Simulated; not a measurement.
# Ru2Hf2, r2SCAN: a self-consistent calculation at fixed positions

Program: an electronic-structure code (development build), plane waves with its own PAW datasets. The cell is strained, with displaced atoms. It was generated, and needn't be a real material.

## Input

Lengths are in Å, energies in eV and positions fractional. Keys for the starting density, mixing and convergence are left out.

```yaml
crystal:
  lattice:
    - [6.769234, -0.098667, 0.101494]
    - [-0.049333, 3.16843, 0.03444]
    - [0.050747, 0.03444, 3.221331]
  atoms:
    - { symbol: Ru, position: [0.246853, 0.523539, 0.487265] }
    - { symbol: Ru, position: [0.755352, 0.497508, 0.487047] }
    - { symbol: Hf, position: [0.003514, 0.00519, 0.019886] }
    - { symbol: Hf, position: [0.499311, 0.968052, 0.005306] }
kpoints:
  mp_grid: { grid: [3, 6, 6], shift: [0.5, 0.5, 0.0] }
magnetization:
  spin_polarized: false
scf:
  occupations: { method: fermi_dirac, width: 0.1343 }
  lower_state_search: "off"
hamiltonian:
  pseudopotentials: { kind: paw }
  xc: r2scan
basis:
  ecutwfc: 500
```

## Result

- Free energy: -43250.7170 eV per cell, -10812.6793 eV per atom (its zero depends on the PAW datasets)
- Energy extrapolated to zero smearing: -43250.6881 eV per cell
- Valence electrons: 84
- k-points at the start of the run: 54
- Spin: not polarised

Electrons near each atom are the smooth valence density's integral over a sphere (radii in Å: Ru 1.40, Hf 1.40). The spheres may overlap, only waves up to 11 Å⁻¹ are summed, and the values aren't ionic charges.

| Atom | Electrons |
|---|---|
| Ru 1 | 15.30 |
| Ru 2 | 15.25 |
| Hf 3 | 24.12 |
| Hf 4 | 24.07 |

Long-wave Fourier components of the smooth valence density, as its integral over the cell times exp(-iG·r), in electrons:

| h k l | d, Å | Re | Im |
|---|---|---|---|
| 1 0 0 | 6.764 | 0.77 | -0.63 |
| 2 0 0 | 3.382 | 15.9 | -0.36 |
| 0 0 1 | 3.220 | 15.6 | -4.57 |
| 0 1 0 | 3.167 | 15.4 | 4.37 |
| 1 0 1 | 2.943 | -0.67 | -2.05 |
| 1 -1 0 | 2.902 | -1.71 | 3.38 |
| 1 0 -1 | 2.873 | -0.57 | 1.15 |
| 1 1 0 | 2.835 | 1.35 | -4.39 |
| 2 0 1 | 2.369 | 43.4 | -1.80 |
| 2 -1 0 | 2.348 | 42.9 | -2.14 |
| 2 0 -1 | 2.296 | 42.1 | 0.37 |
| 0 1 1 | 2.283 | 41.6 | 0.34 |
| 2 1 0 | 2.277 | 41.4 | 0.70 |
| 3 0 0 | 2.255 | -1.14 | -1.07 |

This state isn't known to be the ground state.
